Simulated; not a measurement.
# Ge2Ti2Y2, PBE: a self-consistent calculation at fixed positions

Program: an electronic-structure code (development build), plane waves with its own PAW datasets. The cell is strained, with displaced atoms. It was generated, and needn't be a real material.

## Input

Lengths are in Å, energies in eV and positions fractional. Keys for the starting density, mixing and convergence are left out.

```yaml
crystal:
  lattice:
    - [-0.047198, 4.060703, -0.023875]
    - [3.986331, -0.047198, 0.02377]
    - [1.924779, 2.051736, -7.486885]
  atoms:
    - { symbol: Ge, position: [0.206568, 0.100403, 0.728815] }
    - { symbol: Ge, position: [0.844626, 0.917499, 0.242832] }
    - { symbol: Ti, position: [0.461812, 0.878527, 0.015548] }
    - { symbol: Ti, position: [0.976443, 0.53303, 0.99243] }
    - { symbol: "Y", position: [0.306813, 0.311876, 0.319141] }
    - { symbol: "Y", position: [0.606555, 0.589313, 0.707987] }
kpoints:
  mp_grid: { grid: [5, 5, 3], shift: [0.0, 0.5, 0.0] }
magnetization:
  spin_polarized: false
scf:
  occupations: { method: fermi_dirac }
  lower_state_search: "off"
hamiltonian:
  pseudopotentials: { kind: paw }
  xc: pbe
basis:
  ecutwfc: 420
```

## Result

- Free energy: -21288.0073 eV per cell, -3548.0012 eV per atom (its zero depends on the PAW datasets)
- Energy extrapolated to zero smearing: -21287.8964 eV per cell
- Valence electrons: 74
- k-points at the start of the run: 38
- Spin: not polarised

Electrons near each atom are the smooth valence density's integral over a sphere (radii in Å: Ge 1.40, Ti 1.40, Y 1.40). The spheres may overlap, only waves up to 11 Å⁻¹ are summed, and the values aren't ionic charges.

| Atom | Electrons |
|---|---|
| Ge 1 | 13.27 |
| Ge 2 | 13.21 |
| Ti 3 | 11.17 |
| Ti 4 | 11.15 |
| Y 5 | 9.04 |
| Y 6 | 9.20 |

Long-wave Fourier components of the smooth valence density, as its integral over the cell times exp(-iG·r), in electrons:

| h k l | d, Å | Re | Im |
|---|---|---|---|
| 0 0 1 | 7.486 | 14.2 | -0.09 |
| 1 0 1 | 3.930 | 12.1 | -2.46 |
| 1 0 0 | 3.907 | 1.48 | -4.51 |
| 0 1 0 | 3.862 | 7.92 | 4.17 |
| 0 1 1 | 3.840 | 2.73 | 5.61 |
| 0 0 2 | 3.743 | -14.6 | -3.04 |
| 1 0 2 | 3.167 | 0.52 | 2.43 |
| 0 1 -1 | 3.132 | -4.36 | 13.4 |
| 1 0 -1 | 3.131 | -7.62 | 6.53 |
| 0 1 2 | 3.096 | -7.98 | 4.32 |
| 1 -1 0 | 2.878 | 13.2 | -1.00 |
| 1 1 1 | 2.811 | 15.7 | -3.20 |
| 1 -1 1 | 2.701 | -5.04 | 1.46 |
| 1 -1 -1 | 2.671 | -26.1 | 2.52 |

This state isn't known to be the ground state.
